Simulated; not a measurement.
# In4Se6, a composed functional: a self-consistent calculation at fixed positions

Program: an electronic-structure code (development build), plane waves with its own PAW datasets. The cell is strained, with displaced atoms. It was generated, and needn't be a real material.

## Input

Lengths are in Å, energies in eV and positions fractional. Keys for the starting density, mixing and convergence are left out.

```yaml
crystal:
  lattice:
    - [5.972089, 3.402436, -0.009942]
    - [-1.951407, 3.334385, 0.003534]
    - [-1.987007, 1.100568, 9.462202]
  atoms:
    - { symbol: In, position: [0.349131, 0.925091, 0.166019] }
    - { symbol: In, position: [0.878909, 0.431372, 0.152951] }
    - { symbol: Se, position: [0.410255, 0.766932, 0.458179] }
    - { symbol: Se, position: [0.908069, 0.258053, 0.454064] }
    - { symbol: Se, position: [0.273339, 0.209303, 0.568228] }
    - { symbol: Se, position: [0.776204, 0.772096, 0.569033] }
    - { symbol: In, position: [0.119705, 0.614159, 0.735898] }
    - { symbol: In, position: [0.64253, 0.140391, 0.722257] }
    - { symbol: Se, position: [0.991327, 0.999171, 0.997081] }
    - { symbol: Se, position: [0.494838, 0.487671, 0.004909] }
kpoints:
  mp_grid: { grid: [3, 5, 2], shift: [0.5, 0.0, 0.5] }
magnetization:
  spin_polarized: false
scf:
  occupations: { method: fermi_dirac }
  lower_state_search: "off"
hamiltonian:
  pseudopotentials: { kind: paw }
  xc: { exchange: r2scan, correlation: pbesol }
basis:
  ecutwfc: 500
```

## Result

- Free energy: -55385.0284 eV per cell, -5538.5028 eV per atom (its zero depends on the PAW datasets)
- Energy extrapolated to zero smearing: -55384.9445 eV per cell
- Valence electrons: 148
- k-points at the start of the run: 15
- Spin: not polarised

Electrons near each atom are the smooth valence density's integral over a sphere (radii in Å: In 1.40, Se 1.40). The spheres may overlap, only waves up to 11 Å⁻¹ are summed, and the values aren't ionic charges.

| Atom | Electrons |
|---|---|
| In 1 | 11.34 |
| In 2 | 11.38 |
| Se 3 | 15.14 |
| Se 4 | 15.21 |
| Se 5 | 15.24 |
| Se 6 | 15.43 |
| In 7 | 11.36 |
| In 8 | 11.44 |
| Se 9 | 15.08 |
| Se 10 | 15.00 |

Long-wave Fourier components of the smooth valence density, as its integral over the cell times exp(-iG·r), in electrons:

| h k l | d, Å | Re | Im |
|---|---|---|---|
| 0 0 1 | 9.459 | -16.7 | 7.88 |
| 1 0 0 | 6.821 | 2.90 | 0.16 |
| 1 0 -1 | 5.886 | 3.99 | -1.47 |
| 1 0 1 | 5.235 | -0.56 | 0.10 |
| 0 0 2 | 4.729 | 39.6 | -30.0 |
| 1 0 -2 | 4.132 | -1.57 | 0.38 |
| 0 1 1 | 3.786 | -5.17 | 0.51 |
| 0 1 0 | 3.784 | 4.31 | -1.42 |
| 1 0 2 | 3.680 | -0.67 | 1.64 |
| 2 0 0 | 3.410 | 7.36 | 30.3 |
| 1 -1 -1 | 3.362 | 9.36 | -26.2 |
| 2 0 -1 | 3.342 | 0.90 | -2.55 |
| 1 1 0 | 3.328 | 8.26 | -15.8 |
| 0 1 2 | 3.297 | 3.33 | -2.49 |

This state isn't known to be the ground state.
